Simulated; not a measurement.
# Rb, a composed functional: a self-consistent calculation at fixed positions

Program: an electronic-structure code (development build), plane waves with its own PAW datasets. The cell matches entry 9011009 of the Crystallography Open Database, at 1.028 times its volume per atom.

## Input

Lengths are in Å, energies in eV and positions fractional. Keys for the starting density, mixing and convergence are left out.

```yaml
crystal:
  lattice:
    - [-2.82803361, 2.82803361, 2.82803361]
    - [2.82803361, -2.82803361, 2.82803361]
    - [2.82803361, 2.82803361, -2.82803361]
  atoms:
    - { symbol: Rb, position: [0.0, 0.0, 0.0] }
kpoints:
  mp_grid: { grid: [5, 5, 5], shift: [0.0, 0.0, 0.0] }
magnetization:
  spin_polarized: false
scf:
  occupations: { method: cold, width: 0.1716 }
  lower_state_search: "off"
hamiltonian:
  pseudopotentials: { kind: paw }
  xc:
    exchange: { pbe: { weight: 1.0, kappa: 0.856, mu: 0.1572 } }
    correlation: lyp
basis:
  ecutwfc: 420
```

## Result

- Free energy: -3230.6827 eV per cell, -3230.6827 eV per atom (its zero depends on the PAW datasets)
- Energy extrapolated to zero smearing: -3230.6798 eV per cell
- Valence electrons: 9
- k-points at the start of the run: 10
- Spin: not polarised

Electrons near each atom are the smooth valence density's integral over a sphere (radii in Å: Rb 1.40). The spheres may overlap, only waves up to 11 Å⁻¹ are summed, and the values aren't ionic charges.

| Atom | Electrons |
|---|---|
| Rb 1 | 7.42 |

Long-wave Fourier components of the smooth valence density, as its integral over the cell times exp(-iG·r), in electrons:

| h k l | d, Å | Re | Im |
|---|---|---|---|
| 0 0 1 | 3.999 | 5.52 | 0.00 |
| 0 1 0 | 3.999 | 5.52 | 0.00 |
| 0 1 -1 | 3.999 | 5.52 | 0.00 |
| 1 0 0 | 3.999 | 5.52 | 0.00 |
| 1 0 -1 | 3.999 | 5.52 | 0.00 |
| 1 -1 0 | 3.999 | 5.52 | 0.00 |
| 1 1 -1 | 2.828 | 3.85 | 0.00 |
| 1 -1 1 | 2.828 | 3.85 | 0.00 |
| 1 -1 -1 | 2.828 | 3.85 | 0.00 |
| 0 1 1 | 2.309 | 2.68 | 0.00 |
| 0 1 -2 | 2.309 | 2.68 | 0.00 |
| 0 2 -1 | 2.309 | 2.68 | 0.00 |
| 1 0 1 | 2.309 | 2.68 | 0.00 |
| 1 0 -2 | 2.309 | 2.68 | 0.00 |

This state isn't known to be the ground state.
